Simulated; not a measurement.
# K4I4, r2SCAN: a self-consistent calculation at fixed positions

Program: an electronic-structure code (development build), plane waves with its own PAW datasets. The cell is strained, with displaced atoms. It was generated, and needn't be a real material.

## Input

Lengths are in Å, energies in eV and positions fractional. Keys for the starting density, mixing and convergence are left out.

```yaml
crystal:
  lattice:
    - [10.438041, -0.066674, -0.040058]
    - [-0.036906, 5.680774, 0.147766]
    - [-0.026807, 0.178646, 6.982523]
  atoms:
    - { symbol: K, position: [0.345293, 0.415125, 0.073098] }
    - { symbol: K, position: [0.840307, 0.065743, 0.087877] }
    - { symbol: K, position: [0.661105, 0.568942, 0.587204] }
    - { symbol: K, position: [0.148348, 0.928805, 0.618153] }
    - { symbol: I, position: [0.166565, 0.921189, 0.101821] }
    - { symbol: I, position: [0.664639, 0.56797, 0.098467] }
    - { symbol: I, position: [0.841751, 0.073227, 0.604963] }
    - { symbol: I, position: [0.336139, 0.432341, 0.608453] }
kpoints:
  mp_grid: { grid: [2, 3, 3], shift: [0.0, 0.5, 0.0] }
magnetization:
  spin_polarized: false
scf:
  occupations: { method: fermi_dirac }
  lower_state_search: "off"
hamiltonian:
  pseudopotentials: { kind: paw }
  xc: r2scan
basis:
  ecutwfc: 500
```

## Result

- Free energy: -36295.0085 eV per cell, -4536.8761 eV per atom (its zero depends on the PAW datasets)
- Energy extrapolated to zero smearing: -36295.0085 eV per cell
- Valence electrons: 104
- k-points at the start of the run: 10
- Spin: not polarised

Electrons near each atom are the smooth valence density's integral over a sphere (radii in Å: K 1.40, I 1.40). The spheres may overlap, only waves up to 11 Å⁻¹ are summed, and the values aren't ionic charges.

| Atom | Electrons |
|---|---|
| K 1 | 7.83 |
| K 2 | 7.83 |
| K 3 | 7.82 |
| K 4 | 7.83 |
| I 5 | 15.15 |
| I 6 | 15.16 |
| I 7 | 15.16 |
| I 8 | 15.16 |

Long-wave Fourier components of the smooth valence density, as its integral over the cell times exp(-iG·r), in electrons:

| h k l | d, Å | Re | Im |
|---|---|---|---|
| 1 0 0 | 10.437 | 0.65 | 0.09 |
| 0 0 1 | 6.975 | 1.99 | 2.79 |
| 1 0 -1 | 5.819 | -2.33 | -1.78 |
| 1 0 1 | 5.780 | 0.50 | -0.22 |
| 0 1 0 | 5.675 | -0.31 | 0.07 |
| 2 0 0 | 5.219 | -37.0 | 0.62 |
| 1 -1 0 | 5.012 | 39.5 | -0.93 |
| 1 1 0 | 4.959 | 40.1 | 0.44 |
| 0 1 1 | 4.517 | 8.17 | 8.82 |
| 0 1 -1 | 4.295 | -7.37 | 8.65 |
| 2 0 -1 | 4.193 | 12.8 | -16.8 |
| 1 -1 -1 | 4.168 | 13.9 | -18.4 |
| 2 0 1 | 4.164 | -16.7 | -16.5 |
| 1 1 1 | 4.124 | -13.3 | -12.9 |

This state isn't known to be the ground state.
